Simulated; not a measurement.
# EuPd2Ga2, PBE: a self-consistent calculation at fixed positions

Program: an electronic-structure code (development build), plane waves with its own PAW datasets. The cell is a known structure type with other elements put in, at an estimated volume. It was generated, and needn't be a real material.

## Input

Lengths are in Å, energies in eV and positions fractional. Keys for the starting density, mixing and convergence are left out.

```yaml
crystal:
  lattice:
    - [0.0, 4.2814806, 0.0]
    - [4.2814806, 0.0, 0.0]
    - [2.1407408, 2.1407408, -5.28661861]
  atoms:
    - { symbol: Eu, position: [0.0, 0.0, 0.0], spin: 7.0 }
    - { symbol: Pd, position: [0.75, 0.25, 0.5], spin: 1.0 }
    - { symbol: Pd, position: [0.25, 0.75, 0.5], spin: 1.0 }
    - { symbol: Ga, position: [0.3814, 0.3814, 0.2372] }
    - { symbol: Ga, position: [0.6186, 0.6186, 0.7628] }
kpoints:
  mp_grid: { grid: [5, 5, 4], shift: [0.0, 0.0, 0.5] }
magnetization:
  spin_polarized: true
scf:
  occupations: { method: fermi_dirac }
  lower_state_search: "off"
hamiltonian:
  pseudopotentials: { kind: paw }
  xc: pbe
basis:
  ecutwfc: 420
```

## Result

- Free energy: -30281.9735 eV per cell, -6056.3947 eV per atom (its zero depends on the PAW datasets)
- Energy extrapolated to zero smearing: -30281.8890 eV per cell
- Valence electrons: 79
- k-points at the start of the run: 30
- Spin: collinear
- Total spin moment of the cell: about 7.1 μB

Electrons near each atom are the smooth valence density's integral over a sphere (radii in Å: Eu 1.40, Pd 1.40, Ga 1.40). The spheres may overlap, only waves up to 11 Å⁻¹ are summed, and the values aren't ionic charges. The spin moments are the program's own, from other spheres that don't overlap.

| Atom | Electrons | Spin moment, μB |
|---|---|---|
| Eu 1 | 14.72 | 6.72 |
| Pd 2 | 17.37 | 0.03 |
| Pd 3 | 17.37 | 0.03 |
| Ga 4 | 12.25 | 0.01 |
| Ga 5 | 12.25 | 0.01 |

Long-wave Fourier components of the smooth valence density, as its integral over the cell times exp(-iG·r), in electrons:

| h k l | d, Å | Re | Im |
|---|---|---|---|
| 0 0 1 | 5.287 | -15.5 | 0.00 |
| 0 1 0 | 3.969 | -3.34 | 0.00 |
| 0 1 1 | 3.969 | -3.34 | 0.00 |
| 1 0 0 | 3.969 | -3.34 | 0.00 |
| 1 0 1 | 3.969 | -3.34 | 0.00 |
| 1 1 1 | 3.027 | 4.53 | 0.00 |
| 1 -1 0 | 3.027 | 4.53 | 0.00 |
| 0 1 2 | 2.721 | 19.4 | 0.00 |
| 0 1 -1 | 2.721 | 19.4 | 0.00 |
| 1 0 2 | 2.721 | 19.4 | 0.00 |
| 1 0 -1 | 2.721 | 19.4 | 0.00 |
| 0 0 2 | 2.643 | 12.7 | 0.00 |
| 1 1 0 | 2.627 | 30.5 | 0.00 |
| 1 1 2 | 2.627 | 30.5 | 0.00 |

This state isn't known to be the ground state.
